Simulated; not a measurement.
# C2Cs2Pd, PBE +U with spin-orbit coupling: a self-consistent calculation at fixed positions

Program: an electronic-structure code (development build), plane waves with its own PAW datasets. The cell is a known structure type with other elements put in, at an estimated volume. It was generated, and needn't be a real material.

## Input

Lengths are in Å, energies in eV and positions fractional. Keys for the starting density, mixing and convergence are left out.

```yaml
crystal:
  lattice:
    - [5.608307, 0.0, 0.0]
    - [-2.804153, 4.856937, 0.0]
    - [0.0, 0.0, 5.209158]
  atoms:
    - { symbol: C, position: [0.0, 0.0, 0.3795] }
    - { symbol: C, position: [0.0, 0.0, 0.6205] }
    - { symbol: Cs, position: [0.3333, 0.6667, 0.2683] }
    - { symbol: Cs, position: [0.6667, 0.3333, 0.7317] }
    - { symbol: Pd, position: [0.0, 0.0, 0.0], spin: 1, spin_axis: [0.0, 0.0, 1.0] }
kpoints:
  mp_grid: { grid: [4, 4, 4], shift: [0.0, 0.0, 0.0] }
magnetization:
  noncollinear: true
  spin_orbit: true
scf:
  occupations: { method: gaussian, width: 0.0261 }
hamiltonian:
  pseudopotentials: { kind: paw_fr }
  xc: pbe
  hubbard:
    projectors: all-electron-ortho-atomic
    sites: [{ species: Pd, l: d, u_eff: 3.4 }]
basis:
  ecutwfc: 420
```

## Result

- Free energy: -18825.8149 eV per cell, -3765.1630 eV per atom (its zero depends on the PAW datasets)
- Energy extrapolated to zero smearing: -18825.8149 eV per cell
- Valence electrons: 44
- k-points at the start of the run: 24
- Spin: spinor wavefunctions, with every site's spin moment under 0.01 μB

Electrons near each atom are the smooth valence density's integral over a sphere (radii in Å: C 1.06, Cs 1.40, Pd 1.40). The spheres may overlap, only waves up to 11 Å⁻¹ are summed, and the values aren't ionic charges.

| Atom | Electrons |
|---|---|
| C 1 | 4.31 |
| C 2 | 4.31 |
| Cs 3 | 6.70 |
| Cs 4 | 6.70 |
| Pd 5 | 17.68 |

Eigenvalues of the Hubbard occupation matrices (spin and orbital together):

- Pd 5 4d: 0.87 0.87 0.94 0.94 0.95 0.95 0.99 0.99 0.99 0.99

Long-wave Fourier components of the smooth valence density, as its integral over the cell times exp(-iG·r), in electrons:

| h k l | d, Å | Re | Im |
|---|---|---|---|
| 0 0 1 | 5.209 | 9.22 | 0.00 |
| 0 1 0 | 4.857 | 16.3 | 0.00 |
| 1 0 0 | 4.857 | 16.3 | 0.00 |
| 1 -1 0 | 4.857 | 16.3 | 0.00 |
| 0 1 1 | 3.552 | 16.6 | 0.00 |
| 0 1 -1 | 3.552 | 2.64 | 0.00 |
| 1 0 1 | 3.552 | 2.64 | 0.00 |
| 1 0 -1 | 3.552 | 16.6 | 0.00 |
| 1 -1 1 | 3.552 | 16.6 | 0.00 |
| 1 -1 -1 | 3.552 | 2.65 | 0.00 |
| 1 1 0 | 2.804 | 20.4 | 0.00 |
| 1 -2 0 | 2.804 | 20.4 | 0.00 |
| 2 -1 0 | 2.804 | 20.4 | 0.00 |
| 0 0 2 | 2.605 | 6.53 | 0.00 |

This state isn't known to be the ground state.
